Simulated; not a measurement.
# V4Hf2, r2SCANh: a self-consistent calculation at fixed positions

Program: an electronic-structure code (development build), plane waves with its own PAW datasets. The cell matches entry 1537905 of the Crystallography Open Database, at 0.988 times its volume per atom.

## Input

Lengths are in Å, energies in eV and positions fractional. Keys for the starting density, mixing and convergence are left out.

```yaml
crystal:
  lattice:
    - [0.0, 3.691494, 3.691494]
    - [3.691494, 0.0, 3.691494]
    - [3.691494, 3.691494, 0.0]
  atoms:
    - { symbol: V, position: [0.625, 0.625, 0.625] }
    - { symbol: V, position: [0.125, 0.625, 0.625] }
    - { symbol: V, position: [0.625, 0.625, 0.125] }
    - { symbol: V, position: [0.625, 0.125, 0.625] }
    - { symbol: Hf, position: [0.0, 0.0, 0.0] }
    - { symbol: Hf, position: [0.25, 0.25, 0.25] }
kpoints:
  mp_grid: { grid: [3, 3, 3], shift: [0, 0, 0] }
magnetization:
  spin_polarized: false
scf:
  occupations: { method: fermi_dirac }
hamiltonian:
  pseudopotentials: { kind: paw }
  xc: r2scanh
basis:
  ecutwfc: 500
```

## Result

The hybrid ran on the mesh above. Its free energy and density were then corrected to a 4×4×4 mesh, by adding the change that an r2SCAN run showed between the two meshes.

- Free energy: -43126.3647 eV per cell, -7187.7274 eV per atom (its zero depends on the PAW datasets)
- Valence electrons: 104
- k-points at the start of the run: 4
- Spin: not polarised

Electrons near each atom are the smooth valence density's integral over a sphere (radii in Å: V 1.40, Hf 1.40). The spheres may overlap, only waves up to 11 Å⁻¹ are summed, and the values aren't ionic charges.

| Atom | Electrons |
|---|---|
| V 1 | 12.39 |
| V 2 | 12.39 |
| V 3 | 12.39 |
| V 4 | 12.39 |
| Hf 5 | 23.95 |
| Hf 6 | 23.95 |

Long-wave Fourier components of the smooth valence density, as its integral over the cell times exp(-iG·r), in electrons:

| h k l | d, Å | Re | Im |
|---|---|---|---|
| 0 0 1 | 4.263 | 6.38 | -6.38 |
| 0 1 0 | 4.263 | 6.38 | -6.38 |
| 1 0 0 | 4.263 | 6.38 | -6.38 |
| 1 1 1 | 4.263 | 6.38 | 6.38 |
| 0 1 -1 | 2.610 | 31.4 | 0.00 |
| 1 0 -1 | 2.610 | 31.4 | 0.00 |
| 1 1 2 | 2.610 | 31.4 | 0.00 |
| 1 2 1 | 2.610 | 31.4 | 0.00 |
| 1 -1 0 | 2.610 | 31.4 | 0.00 |
| 2 1 1 | 2.610 | 31.4 | 0.00 |
| 0 1 2 | 2.226 | 22.6 | 22.6 |
| 0 2 1 | 2.226 | 22.6 | 22.6 |
| 1 0 2 | 2.226 | 22.6 | 22.6 |
| 1 1 -1 | 2.226 | 22.6 | -22.6 |

This state isn't known to be the ground state.
